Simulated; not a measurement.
# SbF6Rb2, r2SCAN: a self-consistent calculation at fixed positions

Program: an electronic-structure code (development build), plane waves with its own PAW datasets. The cell is a known structure type with other elements put in, at an estimated volume. It was generated, and needn't be a real material.

## Input

Lengths are in Å, energies in eV and positions fractional. Keys for the starting density, mixing and convergence are left out.

```yaml
crystal:
  lattice:
    - [0.0, 4.42973, 4.42973]
    - [4.42973, 0.0, 4.42973]
    - [4.42973, 4.42973, 0.0]
  atoms:
    - { symbol: Sb, position: [0.0, 0.0, 0.0] }
    - { symbol: F, position: [0.7603, 0.2397, 0.2397] }
    - { symbol: F, position: [0.2397, 0.7603, 0.2397] }
    - { symbol: F, position: [0.2397, 0.7603, 0.7603] }
    - { symbol: F, position: [0.7603, 0.2397, 0.7603] }
    - { symbol: F, position: [0.2397, 0.2397, 0.7603] }
    - { symbol: F, position: [0.7603, 0.7603, 0.2397] }
    - { symbol: Rb, position: [0.25, 0.25, 0.25] }
    - { symbol: Rb, position: [0.75, 0.75, 0.75] }
kpoints:
  mp_grid: { grid: [4, 4, 4], shift: [0.0, 0.0, 0.0] }
magnetization:
  spin_polarized: false
scf:
  occupations: { method: fermi_dirac }
  lower_state_search: "off"
hamiltonian:
  pseudopotentials: { kind: paw }
  xc: r2scan
basis:
  ecutwfc: 500
```

## Result

- Free energy: -17920.0301 eV per cell, -1991.1145 eV per atom (its zero depends on the PAW datasets)
- Energy extrapolated to zero smearing: -17919.9726 eV per cell
- Valence electrons: 75
- k-points at the start of the run: 8
- Spin: not polarised

Electrons near each atom are the smooth valence density's integral over a sphere (radii in Å: Sb 1.40, F 0.96, Rb 1.40). The spheres may overlap, only waves up to 11 Å⁻¹ are summed, and the values aren't ionic charges.

| Atom | Electrons |
|---|---|
| Sb 1 | 13.00 |
| F 2 | 6.68 |
| F 3 | 6.68 |
| F 4 | 6.68 |
| F 5 | 6.68 |
| F 6 | 6.68 |
| F 7 | 6.68 |
| Rb 8 | 7.45 |
| Rb 9 | 7.45 |

Long-wave Fourier components of the smooth valence density, as its integral over the cell times exp(-iG·r), in electrons:

| h k l | d, Å | Re | Im |
|---|---|---|---|
| 0 0 1 | 5.115 | 14.2 | 0.00 |
| 0 1 0 | 5.115 | 14.2 | 0.00 |
| 1 0 0 | 5.115 | 14.2 | 0.00 |
| 1 1 1 | 5.115 | 14.2 | 0.00 |
| 0 1 1 | 4.430 | 11.9 | 0.00 |
| 1 0 1 | 4.430 | 11.9 | 0.00 |
| 1 1 0 | 4.430 | 11.9 | 0.00 |
| 0 1 -1 | 3.132 | 6.72 | 0.00 |
| 1 0 -1 | 3.132 | 6.72 | 0.00 |
| 1 1 2 | 3.132 | 6.72 | 0.00 |
| 1 2 1 | 3.132 | 6.72 | 0.00 |
| 1 -1 0 | 3.132 | 6.72 | 0.00 |
| 2 1 1 | 3.132 | 6.72 | 0.00 |
| 0 1 2 | 2.671 | 7.28 | 0.00 |

This state isn't known to be the ground state.
